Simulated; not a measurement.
# MoCl6K2, a composed functional: a self-consistent calculation at fixed positions

Program: an electronic-structure code (development build), plane waves with its own PAW datasets. The cell matches entry 1535942 of the Crystallography Open Database, at 1.050 times its volume per atom.

## Input

Lengths are in Å, energies in eV and positions fractional. Keys for the starting density, mixing and convergence are left out.

```yaml
crystal:
  lattice:
    - [0.0, 5.005024, 5.005024]
    - [5.005024, 0.0, 5.005024]
    - [5.005024, 5.005024, 0.0]
  atoms:
    - { symbol: Mo, position: [0.0, 0.0, 0.0] }
    - { symbol: Cl, position: [0.765, 0.235, 0.235] }
    - { symbol: Cl, position: [0.235, 0.765, 0.235] }
    - { symbol: Cl, position: [0.235, 0.765, 0.765] }
    - { symbol: Cl, position: [0.765, 0.235, 0.765] }
    - { symbol: Cl, position: [0.235, 0.235, 0.765] }
    - { symbol: Cl, position: [0.765, 0.765, 0.235] }
    - { symbol: K, position: [0.25, 0.25, 0.25] }
    - { symbol: K, position: [0.75, 0.75, 0.75] }
kpoints:
  mp_grid: { grid: [3, 3, 3], shift: [0.0, 0.0, 0.0] }
magnetization:
  spin_polarized: false
scf:
  occupations: { method: fermi_dirac }
  lower_state_search: "off"
hamiltonian:
  pseudopotentials: { kind: paw }
  xc: { exchange: { rpbe: 0.7, pbe: 0.3 }, correlation: vwn5 }
basis:
  ecutwfc: 420
```

## Result

- Free energy: -14746.8527 eV per cell, -1638.5392 eV per atom (its zero depends on the PAW datasets)
- Energy extrapolated to zero smearing: -14746.6952 eV per cell
- Valence electrons: 74
- k-points at the start of the run: 4
- Spin: not polarised

Electrons near each atom are the smooth valence density's integral over a sphere (radii in Å: Mo 1.40, Cl 1.28, K 1.40). The spheres may overlap, only waves up to 11 Å⁻¹ are summed, and the values aren't ionic charges.

| Atom | Electrons |
|---|---|
| Mo 1 | 12.71 |
| Cl 2 | 6.30 |
| Cl 3 | 6.30 |
| Cl 4 | 6.30 |
| Cl 5 | 6.30 |
| Cl 6 | 6.30 |
| Cl 7 | 6.30 |
| K 8 | 7.79 |
| K 9 | 7.79 |

Long-wave Fourier components of the smooth valence density, as its integral over the cell times exp(-iG·r), in electrons:

| h k l | d, Å | Re | Im |
|---|---|---|---|
| 0 0 1 | 5.779 | 14.8 | 0.00 |
| 0 1 0 | 5.779 | 14.8 | 0.00 |
| 1 0 0 | 5.779 | 14.8 | 0.00 |
| 1 1 1 | 5.779 | 14.8 | 0.00 |
| 0 1 1 | 5.005 | 8.31 | 0.00 |
| 1 0 1 | 5.005 | 8.31 | 0.00 |
| 1 1 0 | 5.005 | 8.31 | 0.00 |
| 0 1 -1 | 3.539 | 11.9 | 0.00 |
| 1 0 -1 | 3.539 | 11.9 | 0.00 |
| 1 1 2 | 3.539 | 11.9 | 0.00 |
| 1 2 1 | 3.539 | 11.9 | 0.00 |
| 1 -1 0 | 3.539 | 11.9 | 0.00 |
| 2 1 1 | 3.539 | 11.9 | 0.00 |
| 0 1 2 | 3.018 | 7.00 | 0.00 |

This state isn't known to be the ground state.
